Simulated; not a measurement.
# Sb2Br2, a composed functional: a self-consistent calculation at fixed positions

Program: an electronic-structure code (development build), plane waves with its own PAW datasets. The cell is a known structure type with other elements put in, at an estimated volume. It was generated, and needn't be a real material.

## Input

Lengths are in Å, energies in eV and positions fractional. Keys for the starting density, mixing and convergence are left out.

```yaml
crystal:
  lattice:
    - [2.273591, 3.937971, 0.0]
    - [-2.273591, 3.937971, 0.0]
    - [0.0, 0.0, 6.238386]
  atoms:
    - { symbol: Sb, position: [0.3333, 0.3334, 0.25] }
    - { symbol: Sb, position: [0.6666, 0.6667, 0.75] }
    - { symbol: Br, position: [0.0, 0.0, 0.0] }
    - { symbol: Br, position: [0.0, 0.0, 0.5] }
kpoints:
  mp_grid: { grid: [5, 5, 3], shift: [0.0, 0.0, 0.5] }
magnetization:
  spin_polarized: false
scf:
  occupations: { method: fermi_dirac }
  lower_state_search: "off"
hamiltonian:
  pseudopotentials: { kind: paw }
  xc: { exchange: r2scan, correlation: pbesol }
basis:
  ecutwfc: 500
```

## Result

- Free energy: -18611.8829 eV per cell, -4652.9707 eV per atom (its zero depends on the PAW datasets)
- Energy extrapolated to zero smearing: -18611.8131 eV per cell
- Valence electrons: 44
- k-points at the start of the run: 18
- Spin: not polarised

Electrons near each atom are the smooth valence density's integral over a sphere (radii in Å: Sb 1.40, Br 1.40). The spheres may overlap, only waves up to 11 Å⁻¹ are summed, and the values aren't ionic charges.

| Atom | Electrons |
|---|---|
| Sb 1 | 12.84 |
| Sb 2 | 12.84 |
| Br 3 | 6.11 |
| Br 4 | 6.11 |

Long-wave Fourier components of the smooth valence density, as its integral over the cell times exp(-iG·r), in electrons:

| h k l | d, Å | Re | Im |
|---|---|---|---|
| 0 1 0 | 3.938 | -2.31 | 0.00 |
| 1 0 0 | 3.938 | -2.31 | 0.00 |
| 1 1 0 | 3.938 | -2.31 | 0.00 |
| 0 1 1 | 3.330 | -16.5 | 0.01 |
| 0 1 -1 | 3.330 | 16.5 | -0.01 |
| 1 0 1 | 3.330 | -16.5 | -0.01 |
| 1 0 -1 | 3.330 | 16.5 | 0.01 |
| 1 1 1 | 3.330 | 16.5 | 0.00 |
| 1 1 -1 | 3.330 | -16.5 | 0.00 |
| 0 0 2 | 3.119 | -12.0 | 0.00 |
| 0 1 2 | 2.445 | 10.8 | 0.00 |
| 0 1 -2 | 2.445 | 10.8 | 0.00 |
| 1 0 2 | 2.445 | 10.8 | 0.00 |
| 1 0 -2 | 2.445 | 10.8 | 0.00 |

This state isn't known to be the ground state.
